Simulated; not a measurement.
# B6K2H6, BLYP: a self-consistent calculation at fixed positions

Program: an electronic-structure code (development build), plane waves with its own PAW datasets. The cell is a known structure type with other elements put in, at an estimated volume, with no exact symmetry. It was generated, and needn't be a real material.

## Input

Lengths are in Å, energies in eV and positions fractional. Keys for the starting density, mixing and convergence are left out.

```yaml
crystal:
  lattice:
    - [0.09320448, 4.31794097, 4.33574844]
    - [4.36325637, 0.06718183, 4.36177109]
    - [4.40183095, 4.3825382, 0.02860725]
  atoms:
    - { symbol: B, position: [0.856418, 0.123508, 0.155245] }
    - { symbol: B, position: [0.168543, 0.84421, 0.129238] }
    - { symbol: B, position: [0.122274, 0.880881, 0.838201] }
    - { symbol: B, position: [0.86963, 0.117137, 0.863547] }
    - { symbol: B, position: [0.162711, 0.121558, 0.869717] }
    - { symbol: B, position: [0.870573, 0.843455, 0.148211] }
    - { symbol: K, position: [0.250672, 0.241374, 0.253864] }
    - { symbol: K, position: [0.741933, 0.748509, 0.744377] }
    - { symbol: H, position: [0.74267, 0.27115, 0.251956] }
    - { symbol: H, position: [0.261375, 0.73411, 0.254673] }
    - { symbol: H, position: [0.277688, 0.746912, 0.747584] }
    - { symbol: H, position: [0.745116, 0.24092, 0.756042] }
    - { symbol: H, position: [0.260795, 0.264904, 0.730858] }
    - { symbol: H, position: [0.727756, 0.733678, 0.266609] }
kpoints:
  mp_grid: { grid: [4, 4, 4], shift: [0.5, 0.5, 0.0] }
magnetization:
  spin_polarized: false
scf:
  occupations: { method: fermi_dirac }
  lower_state_search: "off"
hamiltonian:
  pseudopotentials: { kind: paw }
  xc: blyp
basis:
  ecutwfc: 420
```

## Result

- Free energy: -4121.3347 eV per cell, -294.3811 eV per atom (its zero depends on the PAW datasets)
- Energy extrapolated to zero smearing: -4121.3347 eV per cell
- Valence electrons: 42
- k-points at the start of the run: 32
- Spin: not polarised

Electrons near each atom are the smooth valence density's integral over a sphere (radii in Å: B 1.15, K 1.40, H 0.66). The spheres may overlap, only waves up to 11 Å⁻¹ are summed, and the values aren't ionic charges.

| Atom | Electrons |
|---|---|
| B 1 | 3.65 |
| B 2 | 3.85 |
| B 3 | 4.03 |
| B 4 | 4.05 |
| B 5 | 3.74 |
| B 6 | 3.74 |
| K 7 | 7.83 |
| K 8 | 7.84 |
| H 9 | 0.90 |
| H 10 | 1.02 |
| H 11 | 0.96 |
| H 12 | 0.97 |
| H 13 | 0.91 |
| H 14 | 0.87 |

Long-wave Fourier components of the smooth valence density, as its integral over the cell times exp(-iG·r), in electrons:

| h k l | d, Å | Re | Im |
|---|---|---|---|
| 1 1 1 | 5.071 | 8.88 | 0.15 |
| 0 0 1 | 5.027 | 8.06 | -0.03 |
| 0 1 0 | 4.967 | 9.34 | 0.66 |
| 1 0 0 | 4.928 | 7.77 | -0.42 |
| 1 1 0 | 4.334 | -3.62 | -0.67 |
| 0 1 1 | 4.334 | -3.54 | 0.56 |
| 1 0 1 | 4.315 | -3.70 | -0.54 |
| 1 1 2 | 3.106 | 10.3 | 0.47 |
| 1 2 1 | 3.084 | 10.9 | 1.70 |
| 2 1 1 | 3.058 | 10.1 | 1.18 |
| 0 1 -1 | 3.058 | 10.8 | -0.27 |
| 1 0 -1 | 3.046 | 10.3 | -0.23 |
| 1 -1 0 | 3.013 | 10.7 | -0.38 |
| 1 2 2 | 2.644 | 0.33 | -0.02 |

This state isn't known to be the ground state.
